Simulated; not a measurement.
# Mn2Ge2Mg2, PBE with spin-orbit coupling: a self-consistent calculation at fixed positions

Program: an electronic-structure code (development build), plane waves with its own PAW datasets. The cell is strained, with displaced atoms. It was generated, and needn't be a real material.

## Input

Lengths are in Å, energies in eV and positions fractional. Keys for the starting density, mixing and convergence are left out.

```yaml
crystal:
  lattice:
    - [3.966435, 0.063756, -0.059526]
    - [0.063756, 4.032227, 0.015114]
    - [-0.098241, 0.024944, 6.426763]
  atoms:
    - { symbol: Mn, position: [0.737058, 0.271056, 0.501708], spin: 4.5, spin_axis: [-0.01528, 0.00388, 0.99988] }
    - { symbol: Mn, position: [0.248999, 0.720796, 0.502131], spin: -4.5, spin_axis: [-0.01528, 0.00388, 0.99988] }
    - { symbol: Ge, position: [0.248173, 0.253171, 0.736291] }
    - { symbol: Ge, position: [0.747445, 0.741388, 0.251767] }
    - { symbol: Mg, position: [0.242638, 0.229889, 0.15882] }
    - { symbol: Mg, position: [0.725255, 0.751897, 0.843061] }
kpoints:
  mp_grid: { grid: [5, 5, 3], shift: [0.0, 0.0, 0.5] }
magnetization:
  noncollinear: true
  spin_orbit: true
scf:
  occupations: { method: fermi_dirac }
hamiltonian:
  pseudopotentials: { kind: paw_fr }
  xc: pbe
basis:
  ecutwfc: 420
```

## Result

- Free energy: -20236.8248 eV per cell, -3372.8041 eV per atom (its zero depends on the PAW datasets)
- Energy extrapolated to zero smearing: -20236.7678 eV per cell
- Valence electrons: 78
- k-points at the start of the run: 75
- Spin: spinor wavefunctions
- Total spin moment of the cell: about (0.0, 0.0, 0.0) μB

Electrons near each atom are the smooth valence density's integral over a sphere (radii in Å: Mn 1.40, Ge 1.40, Mg 1.40). The spheres may overlap, only waves up to 11 Å⁻¹ are summed, and the values aren't ionic charges. The spin moments are the program's own, under a smooth weight round each atom that overlaps its neighbours', so an atom can show some of a neighbour's spin and they needn't add up to the total.

| Atom | Electrons | Spin moment (x, y, z), μB |
|---|---|---|
| Mn 1 | 14.53 | -0.17, 0.54, 2.65 |
| Mn 2 | 14.54 | 0.17, -0.54, -2.63 |
| Ge 3 | 13.25 | 0.00, 0.00, 0.00 |
| Ge 4 | 13.19 | 0.00, 0.00, 0.00 |
| Mg 5 | 8.93 | 0.00, 0.00, 0.00 |
| Mg 6 | 8.96 | 0.00, 0.00, 0.00 |

Long-wave Fourier components of the smooth valence density, as its integral over the cell times exp(-iG·r), in electrons:

| h k l | d, Å | Re | Im |
|---|---|---|---|
| 0 0 1 | 6.424 | -18.8 | 0.23 |
| 0 1 0 | 4.031 | -3.54 | -0.04 |
| 1 0 0 | 3.963 | -1.83 | -0.13 |
| 0 1 1 | 3.427 | 12.4 | 0.57 |
| 1 0 -1 | 3.420 | -8.00 | 1.84 |
| 0 1 -1 | 3.401 | -4.11 | 1.39 |
| 1 0 1 | 3.328 | 8.60 | -0.14 |
| 0 0 2 | 3.212 | -4.25 | -1.97 |
| 1 1 0 | 2.873 | -12.6 | -1.38 |
| 1 -1 0 | 2.782 | 12.7 | 0.18 |
| 1 1 -1 | 2.638 | -24.3 | -2.72 |
| 1 1 1 | 2.607 | -25.9 | -2.19 |
| 1 -1 -1 | 2.578 | 26.6 | 0.99 |
| 1 0 -2 | 2.534 | 13.2 | 1.23 |

A later search on this cell and these settings reached a state 8.5 meV per atom lower, so the state above isn't the ground state.
